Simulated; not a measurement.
# As2O6Ba6B2, PBE: a self-consistent calculation at fixed positions

Program: an electronic-structure code (development build), plane waves with its own PAW datasets. The cell is a slab in vacuum. It was generated, and needn't be a real material.

## Input

Lengths are in Å, energies in eV and positions fractional. Keys for the starting density, mixing and convergence are left out.

```yaml
crystal:
  lattice:
    - [5.604366, 0.0, 0.0]
    - [2.793299, 4.861358, 0.0]
    - [0.0, 0.0, 28.44615339]
  atoms:
    - { symbol: As, position: [0.006706, 0.994951, 0.41806263] }
    - { symbol: As, position: [0.024611, 0.971339, 0.65658231] }
    - { symbol: O, position: [0.501901, 0.033348, 0.53708265] }
    - { symbol: O, position: [0.946212, 0.534986, 0.29800689] }
    - { symbol: O, position: [0.508059, 0.462077, 0.53773317] }
    - { symbol: O, position: [0.518404, 0.964321, 0.29670511] }
    - { symbol: O, position: [0.061511, 0.47541, 0.53977239] }
    - { symbol: O, position: [0.517145, 0.52403, 0.2949814] }
    - { symbol: Ba, position: [0.681523, 0.657621, 0.46214318] }
    - { symbol: Ba, position: [0.357447, 0.316429, 0.7050186] }
    - { symbol: Ba, position: [0.688871, 0.646552, 0.60954973] }
    - { symbol: Ba, position: [0.331768, 0.338422, 0.37022964] }
    - { symbol: B, position: [0.653026, 0.649728, 0.29867314] }
    - { symbol: B, position: [0.346787, 0.310575, 0.53714186] }
    - { symbol: Ba, position: [0.018189, 0.990487, 0.53941416] }
    - { symbol: Ba, position: [0.983039, 0.001642, 0.29747329] }
kpoints:
  mp_grid: { grid: [4, 4, 1], shift: [0.0, 0.0, 0.0] }
magnetization:
  spin_polarized: false
scf:
  occupations: { method: fermi_dirac }
hamiltonian:
  pseudopotentials: { kind: paw }
  xc: pbe
basis:
  ecutwfc: 420
efield:
  axis: 3
  dipole_correction: true
```

## Result

- Free energy: -49144.3173 eV per cell, -3071.5198 eV per atom (its zero depends on the PAW datasets)
- Energy extrapolated to zero smearing: -49144.2381 eV per cell
- Valence electrons: 132
- k-points at the start of the run: 10
- Spin: not polarised

Electrons near each atom are the smooth valence density's integral over a sphere (radii in Å: As 1.40, O 0.95, Ba 1.40, B 1.15). The spheres may overlap, only waves up to 11 Å⁻¹ are summed, and the values aren't ionic charges.

| Atom | Electrons |
|---|---|
| As 1 | 14.00 |
| As 2 | 13.95 |
| O 3 | 5.86 |
| O 4 | 5.74 |
| O 5 | 5.73 |
| O 6 | 5.66 |
| O 7 | 5.82 |
| O 8 | 5.91 |
| Ba 9 | 7.35 |
| Ba 10 | 7.30 |
| Ba 11 | 7.36 |
| Ba 12 | 7.35 |
| B 13 | 5.11 |
| B 14 | 4.91 |
| Ba 15 | 7.40 |
| Ba 16 | 7.36 |

Long-wave Fourier components of the smooth valence density, as its integral over the cell times exp(-iG·r), in electrons:

| h k l | d, Å | Re | Im |
|---|---|---|---|
| 0 0 1 | 28.446 | -86.8 | -10.9 |
| 0 0 2 | 14.223 | 5.22 | 1.28 |
| 0 0 3 | 9.482 | 25.4 | 16.8 |
| 0 0 4 | 7.112 | 2.82 | -16.8 |
| 0 0 5 | 5.689 | -25.9 | -0.25 |
| 0 1 0 | 4.861 | 12.4 | 2.03 |
| 1 0 0 | 4.859 | 12.3 | -0.07 |
| 1 1 0 | 4.852 | 13.3 | 1.36 |
| 0 1 1 | 4.792 | -5.63 | 1.11 |
| 0 1 -1 | 4.792 | -12.6 | -5.28 |
| 1 0 1 | 4.790 | -4.17 | 1.89 |
| 1 0 -1 | 4.790 | -15.6 | -3.76 |
| 1 1 1 | 4.783 | -13.9 | 3.29 |
| 1 1 -1 | 4.783 | -5.42 | -2.54 |

This state isn't known to be the ground state.
